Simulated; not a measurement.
# Sr4Zn4As6, r2SCAN: a self-consistent calculation at fixed positions

Program: an electronic-structure code (development build), plane waves with its own PAW datasets. The cell is strained, with displaced atoms. It was generated, and needn't be a real material.

## Input

Lengths are in Å, energies in eV and positions fractional. Keys for the starting density, mixing and convergence are left out.

```yaml
crystal:
  lattice:
    - [-0.006855, 4.401832, -0.018245]
    - [8.373687, -2.213912, -0.095451]
    - [-0.946131, 2.243705, -9.81748]
  atoms:
    - { symbol: Sr, position: [0.282595, 0.8763, 0.331879] }
    - { symbol: Sr, position: [0.74334, 0.132525, 0.655763] }
    - { symbol: Sr, position: [0.360146, 0.718188, 0.963977] }
    - { symbol: Sr, position: [0.65417, 0.293722, 0.034422] }
    - { symbol: Zn, position: [0.036177, 0.763128, 0.669582] }
    - { symbol: Zn, position: [0.985171, 0.232711, 0.312071] }
    - { symbol: Zn, position: [0.393084, 0.48255, 0.657594] }
    - { symbol: Zn, position: [0.597419, 0.491663, 0.342488] }
    - { symbol: As, position: [0.100987, 0.013791, 0.86941] }
    - { symbol: As, position: [0.927278, 0.96774, 0.132477] }
    - { symbol: As, position: [0.16273, 0.506933, 0.207138] }
    - { symbol: As, position: [0.88866, 0.513449, 0.775641] }
    - { symbol: As, position: [0.403144, 0.227295, 0.461525] }
    - { symbol: As, position: [0.607672, 0.771837, 0.568233] }
kpoints:
  mp_grid: { grid: [4, 2, 2], shift: [0.5, 0.5, 0.5] }
magnetization:
  spin_polarized: false
scf:
  occupations: { method: fermi_dirac }
  lower_state_search: "off"
hamiltonian:
  pseudopotentials: { kind: paw }
  xc: r2scan
basis:
  ecutwfc: 500
```

## Result

- Free energy: -56722.5529 eV per cell, -4051.6109 eV per atom (its zero depends on the PAW datasets)
- Energy extrapolated to zero smearing: -56722.5490 eV per cell
- Valence electrons: 178
- k-points at the start of the run: 8
- Spin: not polarised

Electrons near each atom are the smooth valence density's integral over a sphere (radii in Å: Sr 1.40, Zn 1.40, As 1.40). The spheres may overlap, only waves up to 11 Å⁻¹ are summed, and the values aren't ionic charges.

| Atom | Electrons |
|---|---|
| Sr 1 | 8.03 |
| Sr 2 | 8.05 |
| Sr 3 | 7.99 |
| Sr 4 | 7.97 |
| Zn 5 | 11.40 |
| Zn 6 | 11.14 |
| Zn 7 | 11.23 |
| Zn 8 | 11.11 |
| As 9 | 13.97 |
| As 10 | 14.01 |
| As 11 | 14.19 |
| As 12 | 14.28 |
| As 13 | 14.18 |
| As 14 | 14.21 |

Long-wave Fourier components of the smooth valence density, as its integral over the cell times exp(-iG·r), in electrons:

| h k l | d, Å | Re | Im |
|---|---|---|---|
| 0 0 1 | 9.819 | -15.8 | 1.95 |
| 0 1 0 | 8.342 | -8.66 | 1.49 |
| 0 1 -1 | 6.636 | 29.6 | 3.30 |
| 0 1 1 | 6.111 | -8.52 | 2.10 |
| 0 0 2 | 4.910 | -20.1 | -8.00 |
| 0 1 -2 | 4.394 | 3.32 | -4.84 |
| 1 -1 1 | 4.187 | 7.73 | -1.13 |
| 0 2 0 | 4.171 | 12.2 | 2.99 |
| 1 0 0 | 4.168 | 11.2 | -4.97 |
| 1 0 1 | 4.146 | 19.6 | -1.18 |
| 1 -1 0 | 4.137 | 14.8 | -2.23 |
| 0 1 2 | 4.085 | 41.4 | -0.15 |
| 0 2 -1 | 3.959 | 18.2 | 2.81 |
| 0 2 1 | 3.729 | 39.1 | -0.85 |

This state isn't known to be the ground state.
